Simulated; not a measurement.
# KAlS2O8, PBE: a self-consistent calculation at fixed positions

Program: an electronic-structure code (development build), plane waves with its own PAW datasets. The cell is a slab in vacuum. It was generated, and needn't be a real material.

## Input

Lengths are in Å, energies in eV and positions fractional. Keys for the starting density, mixing and convergence are left out.

```yaml
crystal:
  lattice:
    - [11.682433, 0.0, 0.0]
    - [-0.125633, 4.826949, 0.0]
    - [0.0, 0.0, 18.16098356]
  atoms:
    - { symbol: K, position: [0.865308, 0.724118, 0.49641827] }
    - { symbol: Al, position: [0.363439, 0.249785, 0.49940885] }
    - { symbol: S, position: [0.062661, 0.232668, 0.51637449] }
    - { symbol: S, position: [0.668571, 0.251561, 0.49549249] }
    - { symbol: O, position: [0.976949, 0.250553, 0.4545031] }
    - { symbol: O, position: [0.783639, 0.218504, 0.54659454] }
    - { symbol: O, position: [0.184378, 0.376926, 0.50394552] }
    - { symbol: O, position: [0.293131, 0.903992, 0.43300328] }
    - { symbol: O, position: [0.100301, 0.917759, 0.55510715] }
    - { symbol: O, position: [0.648604, 0.921196, 0.44745692] }
    - { symbol: O, position: [0.567532, 0.446263, 0.49811364] }
    - { symbol: O, position: [0.454537, 0.8993, 0.56699672] }
kpoints:
  mp_grid: { grid: [2, 4, 1], shift: [0.0, 0.0, 0.0] }
magnetization:
  spin_polarized: false
scf:
  occupations: { method: fermi_dirac }
hamiltonian:
  pseudopotentials: { kind: paw }
  xc: pbe
basis:
  ecutwfc: 420
efield:
  axis: 3
  dipole_correction: true
  amplitude: 0.151
```

## Result

- Free energy: -8402.6094 eV per cell, -700.2175 eV per atom (its zero depends on the PAW datasets)
- Energy extrapolated to zero smearing: -8402.3960 eV per cell
- Valence electrons: 72
- k-points at the start of the run: 6
- Spin: not polarised

Electrons near each atom are the smooth valence density's integral over a sphere (radii in Å: K 1.40, Al 1.40, S 1.32, O 0.95). The spheres may overlap, only waves up to 11 Å⁻¹ are summed, and the values aren't ionic charges.

| Atom | Electrons |
|---|---|
| K 1 | 7.83 |
| Al 2 | 1.43 |
| S 3 | 7.23 |
| S 4 | 6.75 |
| O 5 | 5.78 |
| O 6 | 5.59 |
| O 7 | 5.71 |
| O 8 | 5.24 |
| O 9 | 5.46 |
| O 10 | 5.40 |
| O 11 | 5.68 |
| O 12 | 5.21 |

Long-wave Fourier components of the smooth valence density, as its integral over the cell times exp(-iG·r), in electrons:

| h k l | d, Å | Re | Im |
|---|---|---|---|
| 0 0 1 | 18.161 | -68.6 | 0.40 |
| 1 0 0 | 11.678 | 4.38 | 4.51 |
| 1 0 1 | 9.823 | -4.31 | -4.41 |
| 1 0 -1 | 9.823 | -4.83 | -5.18 |
| 0 0 2 | 9.081 | 59.1 | -0.70 |
| 1 0 2 | 7.168 | 4.43 | 4.74 |
| 1 0 -2 | 7.168 | 5.60 | 6.29 |
| 0 0 3 | 6.054 | -45.7 | 0.85 |
| 2 0 0 | 5.839 | -0.19 | -7.43 |
| 2 0 1 | 5.559 | 0.44 | 9.73 |
| 2 0 -1 | 5.559 | -0.02 | 5.05 |
| 1 0 3 | 5.375 | -4.46 | -5.18 |
| 1 0 -3 | 5.375 | -6.47 | -7.48 |
| 2 0 2 | 4.911 | -0.69 | -11.2 |

This state isn't known to be the ground state.
